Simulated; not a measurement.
# Pt6, PBE with spin-orbit coupling: a self-consistent calculation at fixed positions

Program: an electronic-structure code (development build), plane waves with its own PAW datasets. The cell is a known structure type with other elements put in, at an estimated volume. It was generated, and needn't be a real material.

## Input

Lengths are in Å, energies in eV and positions fractional. Keys for the starting density, mixing and convergence are left out.

```yaml
crystal:
  lattice:
    - [3.799326, 0.0, 0.0]
    - [-1.899663, 3.290317, 0.0]
    - [0.0, 0.0, 6.477265]
  atoms:
    - { symbol: Pt, position: [0.0, 0.0, 0.25] }
    - { symbol: Pt, position: [0.0, 0.0, 0.75] }
    - { symbol: Pt, position: [0.6667, 0.3333, 0.0] }
    - { symbol: Pt, position: [0.3333, 0.6667, 0.25] }
    - { symbol: Pt, position: [0.3334, 0.6667, 0.75] }
    - { symbol: Pt, position: [0.6667, 0.3333, 0.5] }
kpoints:
  mp_grid: { grid: [6, 6, 3], shift: [0.0, 0.0, 0.0] }
magnetization:
  noncollinear: true
  spin_orbit: true
scf:
  occupations: { method: fermi_dirac, width: 0.1244 }
hamiltonian:
  pseudopotentials: { kind: paw_fr }
  xc: pbe
basis:
  ecutwfc: 420
```

## Result

- Free energy: -75334.5852 eV per cell, -12555.7642 eV per atom (its zero depends on the PAW datasets)
- Energy extrapolated to zero smearing: -75334.4095 eV per cell
- Valence electrons: 108
- k-points at the start of the run: 40
- Spin: spinor wavefunctions, with every site's spin moment under 0.01 μB

Electrons near each atom are the smooth valence density's integral over a sphere (radii in Å: Pt 1.40). The spheres may overlap, only waves up to 11 Å⁻¹ are summed, and the values aren't ionic charges.

| Atom | Electrons |
|---|---|
| Pt 1 | 18.30 |
| Pt 2 | 18.30 |
| Pt 3 | 17.31 |
| Pt 4 | 18.30 |
| Pt 5 | 18.30 |
| Pt 6 | 17.31 |

Long-wave Fourier components of the smooth valence density, as its integral over the cell times exp(-iG·r), in electrons:

| h k l | d, Å | Re | Im |
|---|---|---|---|
| 0 0 2 | 3.239 | -22.8 | 0.00 |
| 0 1 2 | 2.308 | -16.0 | -27.6 |
| 0 1 -2 | 2.308 | -16.0 | -27.6 |
| 1 0 2 | 2.308 | -16.0 | 27.6 |
| 1 0 -2 | 2.308 | -16.0 | 27.6 |
| 1 -1 2 | 2.308 | -16.0 | -27.6 |
| 1 -1 -2 | 2.308 | -16.0 | -27.6 |
| 1 1 0 | 1.900 | 34.9 | 0.00 |
| 1 -2 0 | 1.900 | 34.9 | 0.00 |
| 2 -1 0 | 1.900 | 34.9 | -0.01 |
| 0 2 0 | 1.645 | -0.06 | 0.10 |
| 2 0 0 | 1.645 | -0.06 | -0.10 |
| 2 -2 0 | 1.645 | -0.05 | 0.10 |
| 1 1 2 | 1.639 | -8.46 | 0.00 |

This state isn't known to be the ground state.
